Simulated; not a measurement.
# Co4N2, r2SCAN +U with spin-orbit coupling: a self-consistent calculation at fixed positions

Program: an electronic-structure code (development build), plane waves with its own PAW datasets. The cell is a known structure type with other elements put in, at an estimated volume. It was generated, and needn't be a real material.

## Input

Lengths are in Å, energies in eV and positions fractional. Keys for the starting density, mixing and convergence are left out.

```yaml
crystal:
  lattice:
    - [0.0, 3.858358, 0.0]
    - [3.858358, 0.0, 0.0]
    - [1.929179, 1.929179, -3.674627]
  atoms:
    - { symbol: Co, position: [0.258, 0.258, 0.484], spin: 3, spin_axis: [0.42152, 0.42152, -0.8029] }
    - { symbol: Co, position: [0.008, 0.508, 0.984], spin: 3, spin_axis: [0.42152, 0.42152, -0.8029] }
    - { symbol: Co, position: [0.492, 0.992, 0.016], spin: 3, spin_axis: [0.42152, 0.42152, -0.8029] }
    - { symbol: Co, position: [0.742, 0.742, 0.516], spin: 3, spin_axis: [0.42152, 0.42152, -0.8029] }
    - { symbol: "N", position: [0.0, 0.0, 0.0] }
    - { symbol: "N", position: [0.75, 0.25, 0.5] }
kpoints:
  mp_grid: { grid: [5, 5, 5], shift: [0.0, 0.0, 0.0] }
magnetization:
  noncollinear: true
  spin_orbit: true
scf:
  occupations: { method: fermi_dirac, width: 0.1123 }
hamiltonian:
  pseudopotentials: { kind: paw_fr }
  xc: r2scan
  hubbard:
    projectors: all-electron-ortho-atomic
    sites: [{ species: Co, l: d, u_eff: 6.77 }]
basis:
  ecutwfc: 500
```

## Result

- Free energy: -21277.1106 eV per cell, -3546.1851 eV per atom (its zero depends on the PAW datasets)
- Energy extrapolated to zero smearing: -21277.1057 eV per cell
- Valence electrons: 78
- k-points at the start of the run: 39
- Spin: spinor wavefunctions
- Total spin moment of the cell: about (4.2, 4.2, -8.0) μB

Electrons near each atom are the smooth valence density's integral over a sphere (radii in Å: Co 1.39, N 1.02). The spheres may overlap, only waves up to 11 Å⁻¹ are summed, and the values aren't ionic charges. The spin moments are the program's own, under a smooth weight round each atom that overlaps its neighbours', so an atom can show some of a neighbour's spin and they needn't add up to the total.

| Atom | Electrons | Spin moment (x, y, z), μB |
|---|---|---|
| Co 1 | 17.44 | 1.01, 1.01, -1.92 |
| Co 2 | 17.44 | 1.01, 1.01, -1.92 |
| Co 3 | 17.44 | 1.01, 1.01, -1.92 |
| Co 4 | 17.44 | 1.01, 1.01, -1.92 |
| N 5 | 5.35 | 0.35, 0.35, -0.67 |
| N 6 | 5.35 | 0.35, 0.35, -0.67 |

Eigenvalues of the Hubbard occupation matrices (spin and orbital together):

- Co 1 3d: 0.06 0.13 0.33 0.96 0.97 0.98 0.98 0.99 0.99 1.00
- Co 2 3d: 0.06 0.13 0.33 0.96 0.97 0.98 0.98 0.99 0.99 1.00
- Co 3 3d: 0.06 0.13 0.33 0.96 0.97 0.98 0.98 0.99 0.99 1.00
- Co 4 3d: 0.06 0.13 0.33 0.96 0.97 0.98 0.98 0.99 0.99 1.00

Long-wave Fourier components of the smooth valence density, as the integral over the cell of the density times exp(-iG·r), in electrons:

| h k l | d, Å | Re | Im |
|---|---|---|---|
| 0 1 0 | 3.416 | 2.40 | -2.40 |
| 0 1 1 | 3.416 | 2.40 | 2.40 |
| 1 0 0 | 3.416 | 2.40 | 2.40 |
| 1 0 1 | 3.416 | 2.40 | -2.40 |
| 1 1 0 | 2.191 | -36.0 | 0.00 |
| 1 1 2 | 2.191 | -36.0 | 0.00 |
| 1 -1 1 | 2.191 | -36.0 | 0.00 |
| 1 -1 -1 | 2.191 | -36.0 | 0.00 |
| 0 1 2 | 2.068 | 5.21 | -5.21 |
| 0 1 -1 | 2.068 | 5.21 | 5.21 |
| 1 0 2 | 2.068 | 5.21 | 5.21 |
| 1 0 -1 | 2.068 | 5.21 | -5.21 |
| 0 2 1 | 1.929 | 41.0 | 0.00 |
| 2 0 1 | 1.929 | 41.0 | 0.00 |

This state isn't known to be the ground state.
